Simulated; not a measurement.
# F2O2Cl2Pb4, HSE06: a self-consistent calculation at fixed positions

Program: an electronic-structure code (development build), plane waves with its own PAW datasets. The cell is strained, with displaced atoms. It was generated, and needn't be a real material.

## Input

Lengths are in Å, energies in eV and positions fractional. Keys for the starting density, mixing and convergence are left out.

```yaml
crystal:
  lattice:
    - [-5.715645, -0.046595, -0.04549]
    - [-0.046391, -5.909877, -0.025686]
    - [0.072786, 2.983062, 6.478761]
  atoms:
    - { symbol: F, position: [0.492625, 0.257617, 0.496455] }
    - { symbol: F, position: [0.502525, 0.754535, 0.518881] }
    - { symbol: O, position: [0.007789, 0.258429, 0.511269] }
    - { symbol: O, position: [0.012935, 0.763165, 0.513669] }
    - { symbol: Cl, position: [0.787399, 0.24322, 0.987341] }
    - { symbol: Cl, position: [0.227405, 0.750402, 0.988584] }
    - { symbol: Pb, position: [0.799271, 0.887519, 0.284678] }
    - { symbol: Pb, position: [0.24495, 0.380301, 0.290341] }
    - { symbol: Pb, position: [0.773817, 0.60109, 0.7113] }
    - { symbol: Pb, position: [0.225801, 0.100973, 0.70602] }
kpoints:
  mp_grid: { grid: [2, 2, 2], shift: [0, 0, 0] }
magnetization:
  spin_polarized: false
scf:
  occupations: { method: fermi_dirac }
hamiltonian:
  pseudopotentials: { kind: paw }
  xc: hse06
basis:
  ecutwfc: 420
```

## Result

The hybrid ran on the mesh above. Its free energy and density were then corrected to a 3×4×3 mesh, by adding the change that a PBE run showed between the two meshes.

- Free energy: -52555.5665 eV per cell, -5255.5567 eV per atom (its zero depends on the PAW datasets)
- Valence electrons: 96
- k-points at the start of the run: 8
- Spin: not polarised

Electrons near each atom are the smooth valence density's integral over a sphere (radii in Å: F 0.96, O 0.95, Cl 1.28, Pb 1.40). The spheres may overlap, only waves up to 11 Å⁻¹ are summed, and the values aren't ionic charges.

| Atom | Electrons |
|---|---|
| F 1 | 6.73 |
| F 2 | 6.72 |
| O 3 | 5.63 |
| O 4 | 5.63 |
| Cl 5 | 6.19 |
| Cl 6 | 6.19 |
| Pb 7 | 11.76 |
| Pb 8 | 11.75 |
| Pb 9 | 11.78 |
| Pb 10 | 11.86 |

Long-wave Fourier components of the smooth valence density, as its integral over the cell times exp(-iG·r), in electrons:

| h k l | d, Å | Re | Im |
|---|---|---|---|
| 0 0 1 | 6.465 | -24.1 | 2.43 |
| 1 0 0 | 5.715 | 7.44 | -1.59 |
| 0 1 -1 | 5.392 | 1.45 | 0.95 |
| 0 1 0 | 5.357 | 0.65 | -0.38 |
| 1 0 -1 | 4.315 | 2.69 | 1.56 |
| 1 0 1 | 4.249 | 1.85 | 1.52 |
| 1 1 -1 | 3.963 | -15.5 | 0.06 |
| 1 1 0 | 3.924 | -11.7 | 0.06 |
| 1 -1 0 | 3.893 | 16.1 | -2.23 |
| 1 -1 1 | 3.881 | 9.21 | -2.20 |
| 0 1 -2 | 3.496 | -2.08 | 0.49 |
| 0 1 1 | 3.468 | -1.02 | 0.17 |
| 0 0 2 | 3.233 | 0.28 | -2.08 |
| 1 1 -2 | 3.012 | 34.6 | -2.18 |

This state isn't known to be the ground state.
